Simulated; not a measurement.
# RhPtTl4, r2SCAN: a self-consistent calculation at fixed positions

Program: an electronic-structure code (development build), plane waves with its own PAW datasets. The cell is a crystal's, with a point defect. It was generated, and needn't be a real material.

## Input

Lengths are in Å, energies in eV and positions fractional. Keys for the starting density, mixing and convergence are left out.

```yaml
crystal:
  lattice:
    - [0.260481, -0.023534, 5.632411]
    - [3.705117, -3.6268, 2.990289]
    - [3.291495, 3.473659, -2.670972]
  atoms:
    - { symbol: Rh, position: [0.312627, 0.963344, 0.034962] }
    - { symbol: Pt, position: [0.741949, 0.060735, 0.052885] }
    - { symbol: Tl, position: [0.652233, 0.453264, 0.828274] }
    - { symbol: Tl, position: [0.157334, 0.14976, 0.530351] }
    - { symbol: Tl, position: [0.304794, 0.534996, 0.130393] }
    - { symbol: Tl, position: [0.89881, 0.812132, 0.591707] }
kpoints:
  mp_grid: { grid: [4, 4, 4], shift: [0.0, 0.0, 0.0] }
magnetization:
  spin_polarized: false
scf:
  occupations: { method: tetrahedron }
  lower_state_search: "off"
hamiltonian:
  pseudopotentials: { kind: paw }
  xc: r2scan
basis:
  ecutwfc: 500
```

## Result

- Free energy: -64785.7308 eV per cell, -10797.6218 eV per atom (its zero depends on the PAW datasets)
- Valence electrons: 87
- k-points at the start of the run: 36
- Spin: not polarised

Electrons near each atom are the smooth valence density's integral over a sphere (radii in Å: Rh 1.40, Pt 1.40, Tl 1.40). The spheres may overlap, only waves up to 11 Å⁻¹ are summed, and the values aren't ionic charges.

| Atom | Electrons |
|---|---|
| Rh 1 | 16.17 |
| Pt 2 | 17.06 |
| Tl 3 | 11.37 |
| Tl 4 | 11.32 |
| Tl 5 | 11.39 |
| Tl 6 | 11.32 |

Long-wave Fourier components of the smooth valence density, as its integral over the cell times exp(-iG·r), in electrons:

| h k l | d, Å | Re | Im |
|---|---|---|---|
| 0 1 0 | 5.074 | 18.2 | -1.82 |
| 0 0 1 | 4.861 | 21.2 | 0.87 |
| 1 1 0 | 4.582 | 9.45 | 2.45 |
| 1 1 -1 | 4.409 | 5.24 | 3.23 |
| 1 0 0 | 4.386 | -1.82 | -1.89 |
| 1 0 -1 | 4.189 | -8.80 | -2.30 |
| 0 1 -1 | 3.536 | 6.62 | 3.37 |
| 0 1 1 | 3.485 | 5.79 | -6.18 |
| 1 2 0 | 2.875 | -16.1 | -5.56 |
| 1 2 -1 | 2.844 | 18.1 | 5.38 |
| 2 1 -1 | 2.807 | 4.63 | 6.87 |
| 1 1 1 | 2.790 | 16.0 | 1.83 |
| 1 0 1 | 2.756 | -23.6 | 3.59 |
| 1 -1 0 | 2.732 | 4.32 | -2.28 |

This state isn't known to be the ground state.
